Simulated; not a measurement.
# CeNi2Si, PBE: a self-consistent calculation at fixed positions

Program: an electronic-structure code (development build), plane waves with its own PAW datasets. The cell is a known structure type with other elements put in, then strained and with its atoms displaced. It was generated, and needn't be a real material.

## Input

Lengths are in Å, energies in eV and positions fractional. Keys for the starting density, mixing and convergence are left out.

```yaml
crystal:
  lattice:
    - [4.116546, -0.063369, 0.062026]
    - [-2.113152, 3.457043, 0.016384]
    - [-1.999201, 1.241732, 4.779787]
  atoms:
    - { symbol: Ce, position: [0.998196, 0.989104, 0.014808] }
    - { symbol: Ni, position: [0.200069, 0.87022, 0.608859] }
    - { symbol: Ni, position: [0.802408, 0.262827, 0.369057] }
    - { symbol: Si, position: [0.466215, 0.485475, 0.482685] }
kpoints:
  mp_grid: { grid: [5, 5, 4], shift: [0.5, 0.0, 0.5] }
magnetization:
  spin_polarized: false
scf:
  occupations: { method: fermi_dirac }
  lower_state_search: "off"
hamiltonian:
  pseudopotentials: { kind: paw }
  xc: pbe
basis:
  ecutwfc: 420
```

## Result

- Free energy: -18892.8493 eV per cell, -4723.2123 eV per atom (its zero depends on the PAW datasets)
- Energy extrapolated to zero smearing: -18892.7476 eV per cell
- Valence electrons: 52
- k-points at the start of the run: 50
- Spin: not polarised

Electrons near each atom are the smooth valence density's integral over a sphere (radii in Å: Ce 1.40, Ni 1.38, Si 1.40). The spheres may overlap, only waves up to 11 Å⁻¹ are summed, and the values aren't ionic charges.

| Atom | Electrons |
|---|---|
| Ce 1 | 9.39 |
| Ni 2 | 18.01 |
| Ni 3 | 17.98 |
| Si 4 | 3.89 |

Long-wave Fourier components of the smooth valence density, as its integral over the cell times exp(-iG·r), in electrons:

| h k l | d, Å | Re | Im |
|---|---|---|---|
| 0 0 1 | 4.792 | -17.8 | -2.65 |
| 1 -1 -1 | 3.461 | 8.40 | 1.73 |
| 1 0 0 | 3.412 | 13.2 | -0.35 |
| 0 1 0 | 3.308 | 12.6 | -3.62 |
| 1 -1 0 | 3.219 | -14.0 | -9.08 |
| 0 1 1 | 3.126 | -17.1 | 8.64 |
| 1 0 -1 | 3.080 | -18.3 | 2.55 |
| 1 0 1 | 2.553 | 14.3 | 0.57 |
| 1 -1 -2 | 2.519 | 17.0 | 4.08 |
| 0 1 -1 | 2.444 | 12.0 | -4.13 |
| 0 0 2 | 2.396 | 4.56 | -0.24 |
| 1 -1 1 | 2.255 | 22.3 | 10.2 |
| 0 1 2 | 2.233 | 23.1 | -6.45 |
| 1 0 -2 | 2.172 | 23.2 | -2.80 |

This state isn't known to be the ground state.
